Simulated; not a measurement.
# Mg8Yb4, PBE: a self-consistent calculation at fixed positions

Program: an electronic-structure code (development build), plane waves with its own PAW datasets. The cell matches entry 1536919 of the Crystallography Open Database, at 1.009 times its volume per atom.

## Input

Lengths are in Å, energies in eV and positions fractional. Keys for the starting density, mixing and convergence are left out.

```yaml
crystal:
  lattice:
    - [6.251596, 0.0, 0.0]
    - [-3.125798, 5.414041, 0.0]
    - [0.0, 0.0, 10.128933]
  atoms:
    - { symbol: Mg, position: [0.8304, 0.6608, 0.25] }
    - { symbol: Mg, position: [0.1696, 0.8304, 0.75] }
    - { symbol: Mg, position: [0.3392, 0.1696, 0.25] }
    - { symbol: Mg, position: [0.1696, 0.3392, 0.75] }
    - { symbol: Mg, position: [0.8304, 0.1696, 0.25] }
    - { symbol: Mg, position: [0.6608, 0.8304, 0.75] }
    - { symbol: Yb, position: [0.3333, 0.6667, 0.06146] }
    - { symbol: Yb, position: [0.6666, 0.3333, 0.56146] }
    - { symbol: Yb, position: [0.3333, 0.6667, 0.43854] }
    - { symbol: Yb, position: [0.6667, 0.3334, 0.93854] }
    - { symbol: Mg, position: [0.0, 0.0, 0.0] }
    - { symbol: Mg, position: [0.0, 0.0, 0.5] }
kpoints:
  mp_grid: { grid: [4, 4, 2], shift: [0.0, 0.0, 0.0] }
magnetization:
  spin_polarized: false
scf:
  occupations: { method: fermi_dirac }
  lower_state_search: "off"
hamiltonian:
  pseudopotentials: { kind: paw }
  xc: pbe
basis:
  ecutwfc: 420
```

## Result

- Free energy: -70571.7428 eV per cell, -5880.9786 eV per atom (its zero depends on the PAW datasets)
- Energy extrapolated to zero smearing: -70571.4407 eV per cell
- Valence electrons: 176
- k-points at the start of the run: 14
- Spin: not polarised

Electrons near each atom are the smooth valence density's integral over a sphere (radii in Å: Mg 1.40, Yb 1.40). The spheres may overlap, only waves up to 11 Å⁻¹ are summed, and the values aren't ionic charges.

| Atom | Electrons |
|---|---|
| Mg 1 | 8.87 |
| Mg 2 | 8.88 |
| Mg 3 | 8.87 |
| Mg 4 | 8.87 |
| Mg 5 | 8.88 |
| Mg 6 | 8.87 |
| Yb 7 | 21.93 |
| Yb 8 | 21.93 |
| Yb 9 | 21.93 |
| Yb 10 | 21.93 |
| Mg 11 | 8.87 |
| Mg 12 | 8.87 |

Long-wave Fourier components of the smooth valence density, as its integral over the cell times exp(-iG·r), in electrons:

| h k l | d, Å | Re | Im |
|---|---|---|---|
| 0 1 0 | 5.414 | -16.6 | 0.01 |
| 1 0 0 | 5.414 | -16.6 | -0.01 |
| 1 -1 0 | 5.414 | -16.6 | -0.01 |
| 0 0 2 | 5.064 | 24.3 | 0.00 |
| 1 0 1 | 4.775 | -10.9 | 0.00 |
| 1 0 -1 | 4.775 | 11.0 | 0.01 |
| 0 1 1 | 4.775 | 10.9 | 0.00 |
| 0 1 -1 | 4.775 | -11.0 | 0.01 |
| 1 -1 1 | 4.775 | 10.9 | 0.01 |
| 1 -1 -1 | 4.775 | -10.9 | -0.01 |
| 0 1 2 | 3.699 | -17.4 | 0.00 |
| 0 1 -2 | 3.699 | -17.4 | 0.01 |
| 1 0 2 | 3.699 | -17.4 | 0.00 |
| 1 0 -2 | 3.699 | -17.4 | -0.01 |

This state isn't known to be the ground state.
